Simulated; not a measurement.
# Tb2Cl2O4H4, PBE: a self-consistent calculation at fixed positions

Program: an electronic-structure code (development build), plane waves with its own PAW datasets. The cell is a known structure type with other elements put in, then strained and with its atoms displaced. It was generated, and needn't be a real material.

## Input

Lengths are in Å, energies in eV and positions fractional. Keys for the starting density, mixing and convergence are left out.

```yaml
crystal:
  lattice:
    - [6.21881, -0.042608, -0.24142]
    - [-0.024336, 3.558115, 0.032278]
    - [-1.995751, 0.069717, 6.8785]
  atoms:
    - { symbol: Tb, position: [0.278831, 0.243251, 0.109645] }
    - { symbol: Tb, position: [0.720788, 0.745509, 0.891734] }
    - { symbol: Cl, position: [0.22575, 0.74764, 0.425915] }
    - { symbol: Cl, position: [0.769748, 0.25007, 0.571873] }
    - { symbol: O, position: [0.1089, 0.748869, 0.908201] }
    - { symbol: O, position: [0.890805, 0.253488, 0.090685] }
    - { symbol: H, position: [0.127908, 0.753694, 0.762573] }
    - { symbol: H, position: [0.87248, 0.247618, 0.233617] }
    - { symbol: O, position: [0.542726, 0.747465, 0.162266] }
    - { symbol: O, position: [0.458828, 0.250661, 0.841136] }
    - { symbol: H, position: [0.64358, 0.743597, 0.298428] }
    - { symbol: H, position: [0.355898, 0.253647, 0.702156] }
kpoints:
  mp_grid: { grid: [3, 5, 3], shift: [0.0, 0.0, 0.5] }
magnetization:
  spin_polarized: false
scf:
  occupations: { method: fermi_dirac }
  lower_state_search: "off"
hamiltonian:
  pseudopotentials: { kind: paw }
  xc: pbe
basis:
  ecutwfc: 420
```

## Result

- Free energy: -24381.8617 eV per cell, -2031.8218 eV per atom (its zero depends on the PAW datasets)
- Energy extrapolated to zero smearing: -24381.0438 eV per cell
- Valence electrons: 80
- k-points at the start of the run: 23
- Spin: not polarised

Electrons near each atom are the smooth valence density's integral over a sphere (radii in Å: Tb 1.40, Cl 1.28, O 0.95, H 0.66). The spheres may overlap, only waves up to 11 Å⁻¹ are summed, and the values aren't ionic charges.

| Atom | Electrons |
|---|---|
| Tb 1 | 16.80 |
| Tb 2 | 16.80 |
| Cl 3 | 6.20 |
| Cl 4 | 6.20 |
| O 5 | 5.78 |
| O 6 | 5.80 |
| H 7 | 0.78 |
| H 8 | 0.82 |
| O 9 | 5.85 |
| O 10 | 5.83 |
| H 11 | 1.02 |
| H 12 | 0.97 |

Long-wave Fourier components of the smooth valence density, as its integral over the cell times exp(-iG·r), in electrons:

| h k l | d, Å | Re | Im |
|---|---|---|---|
| 0 0 1 | 6.795 | 30.2 | -0.22 |
| 1 0 0 | 5.905 | -6.28 | 0.08 |
| 1 0 -1 | 5.375 | 12.1 | 0.06 |
| 1 0 1 | 3.891 | -16.9 | 0.06 |
| 0 1 0 | 3.558 | -0.14 | 0.01 |
| 1 0 -2 | 3.453 | 17.0 | 0.30 |
| 0 0 2 | 3.398 | 7.96 | 0.12 |
| 0 1 1 | 3.174 | -8.92 | -0.44 |
| 0 1 -1 | 3.130 | 8.90 | 0.39 |
| 2 0 -1 | 3.087 | -10.4 | 0.04 |
| 1 -1 0 | 3.058 | 12.6 | -0.91 |
| 1 1 0 | 3.037 | -12.6 | -0.75 |
| 1 -1 -1 | 2.995 | 10.7 | -0.63 |
| 2 0 0 | 2.953 | -18.7 | -0.31 |

This state isn't known to be the ground state.
